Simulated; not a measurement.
# V2Ir6, PBE: a self-consistent calculation at fixed positions

Program: an electronic-structure code (development build), plane waves with its own PAW datasets. The cell is a known structure type with other elements put in, then strained and with its atoms displaced. It was generated, and needn't be a real material.

## Input

Lengths are in Å, energies in eV and positions fractional. Keys for the starting density, mixing and convergence are left out.

```yaml
crystal:
  lattice:
    - [2.727438, 4.949967, 0.031259]
    - [-2.698843, 4.933458, 0.002035]
    - [0.0233, 0.015326, 4.37174]
  atoms:
    - { symbol: V, position: [0.387546, 0.329401, 0.245162] }
    - { symbol: V, position: [0.645221, 0.677268, 0.743353] }
    - { symbol: Ir, position: [0.808427, 0.856225, 0.285642] }
    - { symbol: Ir, position: [0.161597, 0.688533, 0.800632] }
    - { symbol: Ir, position: [0.333887, 0.809819, 0.283382] }
    - { symbol: Ir, position: [0.159201, 0.188749, 0.760602] }
    - { symbol: Ir, position: [0.814121, 0.366293, 0.252395] }
    - { symbol: Ir, position: [0.711402, 0.163206, 0.801038] }
kpoints:
  mp_grid: { grid: [4, 4, 4], shift: [0.5, 0.0, 0.0] }
magnetization:
  spin_polarized: false
scf:
  occupations: { method: cold, width: 0.03 }
  lower_state_search: "off"
hamiltonian:
  pseudopotentials: { kind: paw }
  xc: pbe
basis:
  ecutwfc: 420
```

## Result

- Free energy: -77438.6784 eV per cell, -9679.8348 eV per atom (its zero depends on the PAW datasets)
- Energy extrapolated to zero smearing: -77438.6782 eV per cell
- Valence electrons: 128
- k-points at the start of the run: 32
- Spin: not polarised

Electrons near each atom are the smooth valence density's integral over a sphere (radii in Å: V 1.40, Ir 1.40). The spheres may overlap, only waves up to 11 Å⁻¹ are summed, and the values aren't ionic charges.

| Atom | Electrons |
|---|---|
| V 1 | 12.56 |
| V 2 | 12.48 |
| Ir 3 | 16.15 |
| Ir 4 | 16.17 |
| Ir 5 | 16.21 |
| Ir 6 | 16.01 |
| Ir 7 | 16.26 |
| Ir 8 | 16.31 |

Long-wave Fourier components of the smooth valence density, as its integral over the cell times exp(-iG·r), in electrons:

| h k l | d, Å | Re | Im |
|---|---|---|---|
| 1 1 0 | 4.942 | 10.2 | -0.93 |
| 1 0 0 | 4.768 | -0.11 | 5.15 |
| 0 1 0 | 4.745 | 1.49 | 1.77 |
| 0 0 1 | 4.372 | 3.14 | -0.73 |
| 1 1 1 | 3.285 | 4.74 | 4.26 |
| 1 1 -1 | 3.263 | 2.91 | 5.79 |
| 1 0 1 | 3.243 | 7.19 | 6.25 |
| 0 1 -1 | 3.225 | -4.84 | -7.42 |
| 0 1 1 | 3.205 | 2.02 | -2.23 |
| 1 0 -1 | 3.202 | -4.00 | -8.35 |
| 2 1 0 | 2.823 | -3.07 | -1.31 |
| 1 2 0 | 2.809 | -2.75 | 6.50 |
| 1 -1 0 | 2.713 | -2.57 | 2.69 |
| 2 2 0 | 2.471 | -26.6 | 4.92 |

This state isn't known to be the ground state.
